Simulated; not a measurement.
# Hf2N2Br2, a composed functional: a self-consistent calculation at fixed positions

Program: an electronic-structure code (development build), plane waves with its own PAW datasets. The cell is a known structure type with other elements put in, at an estimated volume. It was generated, and needn't be a real material.

## Input

Lengths are in Å, energies in eV and positions fractional. Keys for the starting density, mixing and convergence are left out.

```yaml
crystal:
  lattice:
    - [4.250995, 0.0, 0.0]
    - [0.0, 3.698449, 0.0]
    - [0.0, 0.0, 8.986373]
  atoms:
    - { symbol: Hf, position: [0.0, 0.5, 0.095] }
    - { symbol: Hf, position: [0.5, 0.0, 0.905] }
    - { symbol: "N", position: [0.0, 0.0, 0.965] }
    - { symbol: "N", position: [0.5, 0.5, 0.035] }
    - { symbol: Br, position: [0.0, 0.0, 0.35] }
    - { symbol: Br, position: [0.5, 0.5, 0.65] }
kpoints:
  mp_grid: { grid: [3, 3, 1], shift: [0, 0, 0] }
magnetization:
  spin_polarized: false
scf:
  occupations: { method: fermi_dirac, width: 0.0457 }
hamiltonian:
  pseudopotentials: { kind: paw }
  xc:
    exchange: hjs_pbesol
    correlation: pbesol
    exx: { coeff: 0.199, omega: 0.241 }
basis:
  ecutwfc: 420
```

## Result

The hybrid ran on the mesh above. Its free energy and density were then corrected to a 4×5×2 mesh, by adding the change that a PBEsol run showed between the two meshes.

- Free energy: -37513.3512 eV per cell, -6252.2252 eV per atom (its zero depends on the PAW datasets)
- Valence electrons: 76
- k-points at the start of the run: 4
- Spin: not polarised

Electrons near each atom are the smooth valence density's integral over a sphere (radii in Å: Hf 1.40, N 1.02, Br 1.40). The spheres may overlap, only waves up to 11 Å⁻¹ are summed, and the values aren't ionic charges.

| Atom | Electrons |
|---|---|
| Hf 1 | 23.95 |
| Hf 2 | 23.95 |
| N 3 | 4.99 |
| N 4 | 4.99 |
| Br 5 | 6.03 |
| Br 6 | 6.03 |

Long-wave Fourier components of the smooth valence density, as its integral over the cell times exp(-iG·r), in electrons:

| h k l | d, Å | Re | Im |
|---|---|---|---|
| 0 0 1 | 8.986 | 42.4 | 0.00 |
| 0 0 2 | 4.493 | 20.5 | 0.00 |
| 1 0 1 | 3.843 | 0.00 | -27.0 |
| 1 0 -1 | 3.843 | 0.00 | 27.0 |
| 0 1 1 | 3.420 | 0.00 | 16.8 |
| 0 1 -1 | 3.420 | 0.00 | -16.8 |
| 1 0 2 | 3.088 | 0.00 | -24.1 |
| 1 0 -2 | 3.088 | 0.00 | 24.1 |
| 0 0 3 | 2.995 | 3.74 | 0.00 |
| 0 1 2 | 2.856 | 0.00 | 38.9 |
| 0 1 -2 | 2.856 | 0.00 | -38.9 |
| 1 1 0 | 2.790 | -21.4 | 0.00 |
| 1 -1 0 | 2.790 | -21.4 | 0.00 |
| 1 1 1 | 2.665 | -22.7 | 0.00 |

This state isn't known to be the ground state.
